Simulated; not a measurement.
# Tb2O8Mo2, r2SCAN: a self-consistent calculation at fixed positions

Program: an electronic-structure code (development build), plane waves with its own PAW datasets. The cell is a known structure type with other elements put in, then strained and with its atoms displaced. It was generated, and needn't be a real material.

## Input

Lengths are in Å, energies in eV and positions fractional. Keys for the starting density, mixing and convergence are left out.

```yaml
crystal:
  lattice:
    - [-3.710263, 3.702845, 3.262766]
    - [3.709336, -3.711397, 3.271413]
    - [3.708604, 3.709738, -3.272464]
  atoms:
    - { symbol: Tb, position: [0.999234, 0.996734, 0.986771] }
    - { symbol: Tb, position: [0.733934, 0.266212, 0.506185] }
    - { symbol: O, position: [0.509105, 0.334382, 0.209784] }
    - { symbol: O, position: [0.084084, 0.385533, 0.31314] }
    - { symbol: O, position: [0.133568, 0.315835, 0.80103] }
    - { symbol: O, position: [0.060406, 0.737332, 0.659326] }
    - { symbol: O, position: [0.255483, 0.90868, 0.305303] }
    - { symbol: O, position: [0.665404, 0.502814, 0.807207] }
    - { symbol: O, position: [0.602995, 0.926762, 0.682769] }
    - { symbol: O, position: [0.683681, 0.872294, 0.17346] }
    - { symbol: Mo, position: [0.501439, 0.507379, 0.995252] }
    - { symbol: Mo, position: [0.23691, 0.739731, 0.49087] }
kpoints:
  mp_grid: { grid: [4, 4, 4], shift: [0.5, 0.5, 0.0] }
magnetization:
  spin_polarized: false
scf:
  occupations: { method: fermi_dirac }
  lower_state_search: standard
hamiltonian:
  pseudopotentials: { kind: paw }
  xc: r2scan
basis:
  ecutwfc: 500
```

## Result

- Free energy: -34397.9894 eV per cell, -2866.4991 eV per atom (its zero depends on the PAW datasets)
- Energy extrapolated to zero smearing: -34397.7775 eV per cell
- Valence electrons: 114
- k-points at the start of the run: 32
- Spin: not polarised

Electrons near each atom are the smooth valence density's integral over a sphere (radii in Å: Tb 1.40, O 0.95, Mo 1.40). The spheres may overlap, only waves up to 11 Å⁻¹ are summed, and the values aren't ionic charges.

| Atom | Electrons |
|---|---|
| Tb 1 | 16.76 |
| Tb 2 | 16.84 |
| O 3 | 5.72 |
| O 4 | 5.78 |
| O 5 | 5.75 |
| O 6 | 5.89 |
| O 7 | 5.82 |
| O 8 | 5.85 |
| O 9 | 5.76 |
| O 10 | 5.75 |
| Mo 11 | 14.02 |
| Mo 12 | 14.63 |

Long-wave Fourier components of the smooth valence density, as its integral over the cell times exp(-iG·r), in electrons:

| h k l | d, Å | Re | Im |
|---|---|---|---|
| 1 -1 0 | 5.245 | 0.29 | -1.86 |
| 0 0 1 | 5.242 | -1.65 | 1.12 |
| 0 1 -1 | 4.908 | 6.09 | 4.27 |
| 1 0 -1 | 4.904 | 6.25 | -4.08 |
| 0 1 0 | 4.902 | 0.65 | -2.24 |
| 1 0 0 | 4.895 | 2.30 | 3.76 |
| 1 -1 -1 | 3.709 | 51.2 | 1.92 |
| 1 -1 1 | 3.706 | 50.6 | 6.21 |
| 1 1 -1 | 3.267 | -1.17 | -2.04 |
| 1 -2 1 | 2.960 | -4.25 | -4.80 |
| 1 -2 0 | 2.959 | -2.12 | 5.63 |
| 0 1 -2 | 2.959 | -3.17 | 5.00 |
| 1 0 -2 | 2.959 | -4.01 | -1.84 |
| 2 -1 -1 | 2.957 | -8.95 | -4.80 |

This state isn't known to be the ground state.
